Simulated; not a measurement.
# Sr2Ni2O6, r2SCAN: a self-consistent calculation at fixed positions

Program: an electronic-structure code (development build), plane waves with its own PAW datasets. The cell is a known structure type with other elements put in, at an estimated volume. It was generated, and needn't be a real material.

## Input

Lengths are in Å, energies in eV and positions fractional. Keys for the starting density, mixing and convergence are left out.

```yaml
crystal:
  lattice:
    - [5.30021416, 0.0, 0.0]
    - [0.0, 5.36419282, 0.0]
    - [0.0, 0.0, -3.77572863]
  atoms:
    - { symbol: Sr, position: [0.0, 0.5, 0.0] }
    - { symbol: Sr, position: [0.5, 0.0, 0.0] }
    - { symbol: Ni, position: [0.0, 0.0, 0.5] }
    - { symbol: Ni, position: [0.5, 0.5, 0.5] }
    - { symbol: O, position: [0.0, 0.0, 0.0] }
    - { symbol: O, position: [0.5, 0.5, 0.0] }
    - { symbol: O, position: [0.25, 0.25, 0.5] }
    - { symbol: O, position: [0.75, 0.75, 0.5] }
    - { symbol: O, position: [0.25, 0.75, 0.5] }
    - { symbol: O, position: [0.75, 0.25, 0.5] }
kpoints:
  mp_grid: { grid: [4, 4, 5], shift: [0.0, 0.5, 0.5] }
magnetization:
  spin_polarized: true
scf:
  occupations: { method: fermi_dirac }
hamiltonian:
  pseudopotentials: { kind: paw }
  xc: r2scan
basis:
  ecutwfc: 500
```

## Result

- Free energy: -22214.2532 eV per cell, -2221.4253 eV per atom (its zero depends on the PAW datasets)
- Energy extrapolated to zero smearing: -22214.1294 eV per cell
- Valence electrons: 92
- k-points at the start of the run: 18
- Spin: collinear
- Total spin moment of the cell: about 2.5 μB

Electrons near each atom are the smooth valence density's integral over a sphere (radii in Å: Sr 1.40, Ni 1.38, O 0.95). The spheres may overlap, only waves up to 11 Å⁻¹ are summed, and the values aren't ionic charges. The spin moments are the program's own, from other spheres that don't overlap.

| Atom | Electrons | Spin moment, μB |
|---|---|---|
| Sr 1 | 8.11 | 0.00 |
| Sr 2 | 8.11 | 0.00 |
| Ni 3 | 18.85 | 0.88 |
| Ni 4 | 18.85 | 0.88 |
| O 5 | 5.68 | 0.13 |
| O 6 | 5.68 | 0.13 |
| O 7 | 5.68 | 0.10 |
| O 8 | 5.68 | 0.10 |
| O 9 | 5.68 | 0.10 |
| O 10 | 5.68 | 0.10 |

Long-wave Fourier components of the smooth valence density, as its integral over the cell times exp(-iG·r), in electrons:

| h k l | d, Å | Re | Im |
|---|---|---|---|
| 0 0 1 | 3.776 | -27.5 | 0.00 |
| 1 1 0 | 3.770 | 27.5 | 0.00 |
| 1 -1 0 | 3.770 | 27.5 | 0.00 |
| 0 2 0 | 2.682 | 24.9 | 0.00 |
| 1 1 1 | 2.668 | -24.8 | 0.00 |
| 1 1 -1 | 2.668 | -24.8 | 0.00 |
| 1 -1 1 | 2.668 | -24.8 | 0.00 |
| 1 -1 -1 | 2.668 | -24.8 | 0.00 |
| 2 0 0 | 2.650 | 24.7 | 0.00 |
| 0 2 1 | 2.187 | 3.71 | 0.00 |
| 0 2 -1 | 2.187 | 3.71 | 0.00 |
| 2 0 1 | 2.169 | 3.54 | 0.00 |
| 2 0 -1 | 2.169 | 3.54 | 0.00 |
| 0 0 2 | 1.888 | 40.3 | 0.00 |

This state isn't known to be the ground state.
